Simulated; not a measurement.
# Dy2Te2, r2SCAN +U: a self-consistent calculation at fixed positions

Program: an electronic-structure code (development build), plane waves with its own PAW datasets. The cell is a known structure type with other elements put in, at an estimated volume. It was generated, and needn't be a real material.

## Input

Lengths are in Å, energies in eV and positions fractional. Keys for the starting density, mixing and convergence are left out.

```yaml
crystal:
  lattice:
    - [6.44325845, 3.22162923, 3.22162923]
    - [3.22162923, 6.44325845, 3.22162923]
    - [3.22162923, 3.22162923, 6.44325845]
  atoms:
    - { symbol: Dy, position: [0.0, 0.0, 0.0], spin: 4.0 }
    - { symbol: Dy, position: [0.5, 0.5, 0.5], spin: -4.0 }
    - { symbol: Te, position: [0.25, 0.25, 0.25] }
    - { symbol: Te, position: [0.75, 0.75, 0.75] }
kpoints:
  mp_grid: { grid: [5, 5, 5], shift: [0.5, 0.5, 0.5] }
magnetization:
  spin_polarized: true
scf:
  occupations: { method: fermi_dirac, width: 0.0101 }
hamiltonian:
  pseudopotentials: { kind: paw }
  xc: r2scan
  hubbard:
    projectors: all-electron-ortho-atomic
    sites: [{ species: Dy, l: f, u_eff: 7.33 }]
basis:
  ecutwfc: 500
```

## Result

- Free energy: -35232.1524 eV per cell, -8808.0381 eV per atom (its zero depends on the PAW datasets)
- Energy extrapolated to zero smearing: -35232.1524 eV per cell
- Valence electrons: 72
- k-points at the start of the run: 19
- Spin: collinear
- Total spin moment of the cell: about 0.0 μB

Electrons near each atom are the smooth valence density's integral over a sphere (radii in Å: Dy 1.40, Te 1.40). The spheres may overlap, only waves up to 11 Å⁻¹ are summed, and the values aren't ionic charges. The spin moments are the program's own, from other spheres that don't overlap.

| Atom | Electrons | Spin moment, μB |
|---|---|---|
| Dy 1 | 17.89 | 4.02 |
| Dy 2 | 17.89 | -4.02 |
| Te 3 | 14.29 | 0.00 |
| Te 4 | 14.29 | 0.00 |

Long-wave Fourier components of the smooth valence density, as its integral over the cell times exp(-iG·r), in electrons:

| h k l | d, Å | Re | Im |
|---|---|---|---|
| 2 2 2 | 3.720 | 6.72 | 0.00 |
| 0 1 1 | 3.720 | 6.73 | 0.00 |
| 1 0 1 | 3.720 | 6.73 | 0.00 |
| 1 1 0 | 3.720 | 6.73 | 0.00 |
| 1 1 2 | 3.222 | 46.9 | 0.00 |
| 1 2 1 | 3.222 | 46.9 | 0.00 |
| 2 1 1 | 3.222 | 46.9 | 0.00 |
| 2 3 3 | 2.278 | 34.5 | 0.00 |
| 3 2 3 | 2.278 | 34.5 | 0.00 |
| 3 3 2 | 2.278 | 34.5 | 0.00 |
| 0 1 -1 | 2.278 | 34.5 | 0.00 |
| 1 -1 0 | 2.278 | 34.5 | 0.00 |
| 1 0 -1 | 2.278 | 34.5 | 0.00 |
| 3 3 4 | 1.943 | 5.80 | 0.00 |

This state isn't known to be the ground state. An open f shell has many self-consistent states, and a run often ends in a higher one.
